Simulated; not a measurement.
# Li2Fe2O4, r2SCAN: a self-consistent calculation at fixed positions

Program: an electronic-structure code (development build), plane waves with its own PAW datasets. The cell is a known structure type with other elements put in, at an estimated volume. It was generated, and needn't be a real material.

## Input

Lengths are in Å, energies in eV and positions fractional. Keys for the starting density, mixing and convergence are left out.

```yaml
crystal:
  lattice:
    - [0.0, 4.85410695, 0.0]
    - [-1.40126209, 0.80901749, 4.6622214]
    - [1.40126209, 0.80901749, 4.6622214]
  atoms:
    - { symbol: Li, position: [0.25, 0.25, 0.25] }
    - { symbol: Li, position: [0.75, 0.75, 0.75] }
    - { symbol: Fe, position: [0.0, 0.0, 0.0] }
    - { symbol: Fe, position: [0.5, 0.5, 0.5] }
    - { symbol: O, position: [0.3704, 0.8888, 0.8888] }
    - { symbol: O, position: [0.8704, 0.3888, 0.3888] }
    - { symbol: O, position: [0.1296, 0.6112, 0.6112] }
    - { symbol: O, position: [0.6296, 0.1112, 0.1112] }
kpoints:
  mp_grid: { grid: [4, 7, 7], shift: [0.0, 0.0, 0.0] }
magnetization:
  spin_polarized: true
scf:
  occupations: { method: fermi_dirac, width: 0.0172 }
hamiltonian:
  pseudopotentials: { kind: paw }
  xc: r2scan
basis:
  ecutwfc: 500
```

## Result

- Free energy: -11660.0927 eV per cell, -1457.5116 eV per atom (its zero depends on the PAW datasets)
- Energy extrapolated to zero smearing: -11660.0927 eV per cell
- Valence electrons: 62
- k-points at the start of the run: 60
- Spin: collinear
- Total spin moment of the cell: about 2.0 μB

Electrons near each atom are the smooth valence density's integral over a sphere (radii in Å: Li 1.40, Fe 1.40, O 0.95). The spheres may overlap, only waves up to 11 Å⁻¹ are summed, and the values aren't ionic charges. The spin moments are the program's own, from other spheres that don't overlap.

| Atom | Electrons | Spin moment, μB |
|---|---|---|
| Li 1 | 3.58 | 0.00 |
| Li 2 | 3.58 | 0.00 |
| Fe 3 | 17.00 | 0.89 |
| Fe 4 | 17.00 | 0.89 |
| O 5 | 5.82 | 0.01 |
| O 6 | 5.82 | 0.01 |
| O 7 | 5.82 | 0.01 |
| O 8 | 5.82 | 0.01 |

Long-wave Fourier components of the smooth valence density, as its integral over the cell times exp(-iG·r), in electrons:

| h k l | d, Å | Re | Im |
|---|---|---|---|
| 0 1 1 | 4.662 | 26.2 | 0.00 |
| 1 0 1 | 2.391 | 15.4 | 0.00 |
| 1 1 0 | 2.391 | 15.4 | 0.00 |
| 2 0 0 | 2.391 | 15.4 | 0.00 |
| 0 2 2 | 2.331 | 8.78 | 0.00 |
| 1 0 -1 | 2.293 | 7.87 | 0.00 |
| 1 -1 0 | 2.293 | 7.87 | 0.00 |
| 2 1 1 | 2.293 | 7.87 | 0.00 |
| 1 1 2 | 1.994 | 31.5 | 0.00 |
| 1 2 1 | 1.994 | 31.5 | 0.00 |
| 2 -1 -1 | 1.994 | 31.5 | 0.00 |
| 1 -2 -1 | 1.833 | 9.66 | 0.00 |
| 1 -1 -2 | 1.833 | 9.66 | 0.00 |
| 2 2 2 | 1.833 | 9.66 | 0.00 |

This state isn't known to be the ground state.
